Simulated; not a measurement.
# Cd3GeF6SiK, r2SCAN: a self-consistent calculation at fixed positions

Program: an electronic-structure code (development build), plane waves with its own PAW datasets. The cell is a stack of two films. It was generated, and needn't be a real material.

## Input

Lengths are in Å, energies in eV and positions fractional. Keys for the starting density, mixing and convergence are left out.

```yaml
crystal:
  lattice:
    - [4.54316, 0.023699, 0.004526]
    - [-0.304961, 5.307683, -0.024641]
    - [0.008352, -0.037693, 8.282342]
  atoms:
    - { symbol: Cd, position: [0.150466, 0.958928, 0.097823] }
    - { symbol: Cd, position: [0.655081, 0.697595, 0.29043] }
    - { symbol: Cd, position: [0.649264, 0.218434, 0.285485] }
    - { symbol: Ge, position: [0.155255, 0.455791, 0.097519] }
    - { symbol: F, position: [0.686843, 0.754032, 0.900546] }
    - { symbol: F, position: [0.465807, 0.873602, 0.54103] }
    - { symbol: F, position: [0.80721, 0.537116, 0.550608] }
    - { symbol: F, position: [0.341319, 0.392242, 0.469593] }
    - { symbol: F, position: [0.217272, 0.605554, 0.816607] }
    - { symbol: F, position: [0.546223, 0.275644, 0.805061] }
    - { symbol: Si, position: [0.440315, 0.487838, 0.936114] }
    - { symbol: K, position: [0.995211, 0.065676, 0.674337] }
kpoints:
  mp_grid: { grid: [4, 4, 2], shift: [0.5, 0.5, 0.0] }
magnetization:
  spin_polarized: false
scf:
  occupations: { method: methfessel_paxton, width: 0.085 }
  lower_state_search: "off"
hamiltonian:
  pseudopotentials: { kind: paw }
  xc: r2scan
basis:
  ecutwfc: 500
```

## Result

- Free energy: -36145.7412 eV per cell, -3012.1451 eV per atom (its zero depends on the PAW datasets)
- Energy extrapolated to zero smearing: -36145.7400 eV per cell
- Valence electrons: 129
- k-points at the start of the run: 16
- Spin: not polarised

Electrons near each atom are the smooth valence density's integral over a sphere (radii in Å: Cd 1.40, Ge 1.40, F 0.96, Si 1.40, K 1.40). The spheres may overlap, only waves up to 11 Å⁻¹ are summed, and the values aren't ionic charges.

| Atom | Electrons |
|---|---|
| Cd 1 | 18.68 |
| Cd 2 | 18.66 |
| Cd 3 | 18.68 |
| Ge 4 | 13.48 |
| F 5 | 6.75 |
| F 6 | 6.63 |
| F 7 | 6.59 |
| F 8 | 6.62 |
| F 9 | 6.85 |
| F 10 | 6.79 |
| Si 11 | 6.68 |
| K 12 | 7.82 |

Long-wave Fourier components of the smooth valence density, as its integral over the cell times exp(-iG·r), in electrons:

| h k l | d, Å | Re | Im |
|---|---|---|---|
| 0 0 1 | 8.282 | 6.97 | -27.0 |
| 0 1 0 | 5.309 | -6.13 | 3.66 |
| 1 0 0 | 4.537 | -12.8 | 3.90 |
| 0 1 -1 | 4.488 | 5.45 | 5.54 |
| 0 1 1 | 4.451 | 2.50 | 2.81 |
| 0 0 2 | 4.141 | -12.1 | -5.53 |
| 1 0 1 | 3.982 | 26.4 | -13.2 |
| 1 0 -1 | 3.977 | 5.85 | -28.5 |
| 1 -1 0 | 3.542 | 9.38 | -3.40 |
| 1 1 0 | 3.364 | 3.02 | -0.41 |
| 0 1 -2 | 3.280 | -0.83 | 21.1 |
| 1 -1 1 | 3.265 | -2.48 | -2.22 |
| 0 1 2 | 3.251 | -4.21 | -6.34 |
| 1 -1 -1 | 3.248 | 6.58 | 0.21 |

This state isn't known to be the ground state.
